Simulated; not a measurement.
# Ge8Ru2Li2, PBE: a self-consistent calculation at fixed positions

Program: an electronic-structure code (development build), plane waves with its own PAW datasets. The cell is a known structure type with other elements put in, then strained and with its atoms displaced. It was generated, and needn't be a real material.

## Input

Lengths are in Å, energies in eV and positions fractional. Keys for the starting density, mixing and convergence are left out.

```yaml
crystal:
  lattice:
    - [-0.113678, 6.071516, -0.131254]
    - [6.05494, -0.113678, 0.027703]
    - [2.947281, 3.089548, -5.094905]
  atoms:
    - { symbol: Ge, position: [0.71677, 0.529341, 0.203323] }
    - { symbol: Ge, position: [0.528458, 0.013228, 0.260775] }
    - { symbol: Ge, position: [0.978677, 0.155524, 0.329558] }
    - { symbol: Ge, position: [0.228491, 0.711149, 0.248345] }
    - { symbol: Ge, position: [0.849651, 0.304441, 0.688591] }
    - { symbol: Ge, position: [0.944756, 0.800055, 0.714903] }
    - { symbol: Ge, position: [0.566805, 0.016262, 0.669001] }
    - { symbol: Ge, position: [0.279985, 0.488457, 0.772234] }
    - { symbol: Ru, position: [0.238145, 0.281862, 0.484236] }
    - { symbol: Ru, position: [0.742716, 0.723665, 0.50938] }
    - { symbol: Li, position: [0.973791, 0.957123, 0.02419] }
    - { symbol: Li, position: [0.497064, 0.439568, 0.05637] }
kpoints:
  mp_grid: { grid: [4, 4, 4], shift: [0.5, 0.5, 0.5] }
magnetization:
  spin_polarized: false
scf:
  occupations: { method: fermi_dirac }
  lower_state_search: "off"
hamiltonian:
  pseudopotentials: { kind: paw }
  xc: pbe
basis:
  ecutwfc: 420
```

## Result

- Free energy: -46524.5624 eV per cell, -3877.0469 eV per atom (its zero depends on the PAW datasets)
- Energy extrapolated to zero smearing: -46524.5013 eV per cell
- Valence electrons: 150
- k-points at the start of the run: 32
- Spin: not polarised

Electrons near each atom are the smooth valence density's integral over a sphere (radii in Å: Ge 1.40, Ru 1.40, Li 1.40). The spheres may overlap, only waves up to 11 Å⁻¹ are summed, and the values aren't ionic charges.

| Atom | Electrons |
|---|---|
| Ge 1 | 13.07 |
| Ge 2 | 12.95 |
| Ge 3 | 13.48 |
| Ge 4 | 13.09 |
| Ge 5 | 13.52 |
| Ge 6 | 13.29 |
| Ge 7 | 13.23 |
| Ge 8 | 12.87 |
| Ru 9 | 15.70 |
| Ru 10 | 15.62 |
| Li 11 | 3.23 |
| Li 12 | 3.78 |

Long-wave Fourier components of the smooth valence density, as its integral over the cell times exp(-iG·r), in electrons:

| h k l | d, Å | Re | Im |
|---|---|---|---|
| 1 0 1 | 5.298 | -10.9 | 2.32 |
| 0 1 0 | 5.207 | -1.16 | 0.73 |
| 0 1 1 | 5.170 | -6.23 | 2.94 |
| 1 0 0 | 5.099 | 4.68 | 10.9 |
| 0 0 1 | 5.039 | -36.0 | -2.58 |
| 1 -1 0 | 4.365 | 3.65 | 11.7 |
| 1 1 1 | 4.206 | -0.77 | -5.43 |
| 1 -1 1 | 3.362 | -16.2 | -6.90 |
| 1 1 2 | 3.269 | -20.3 | -3.46 |
| 1 -1 -1 | 3.241 | -3.65 | -11.4 |
| 1 1 0 | 3.191 | -12.2 | 6.20 |
| 2 0 1 | 3.032 | -8.92 | 1.31 |
| 0 2 1 | 3.026 | -1.07 | -1.21 |
| 1 0 2 | 2.994 | 19.0 | 6.13 |

This state isn't known to be the ground state.
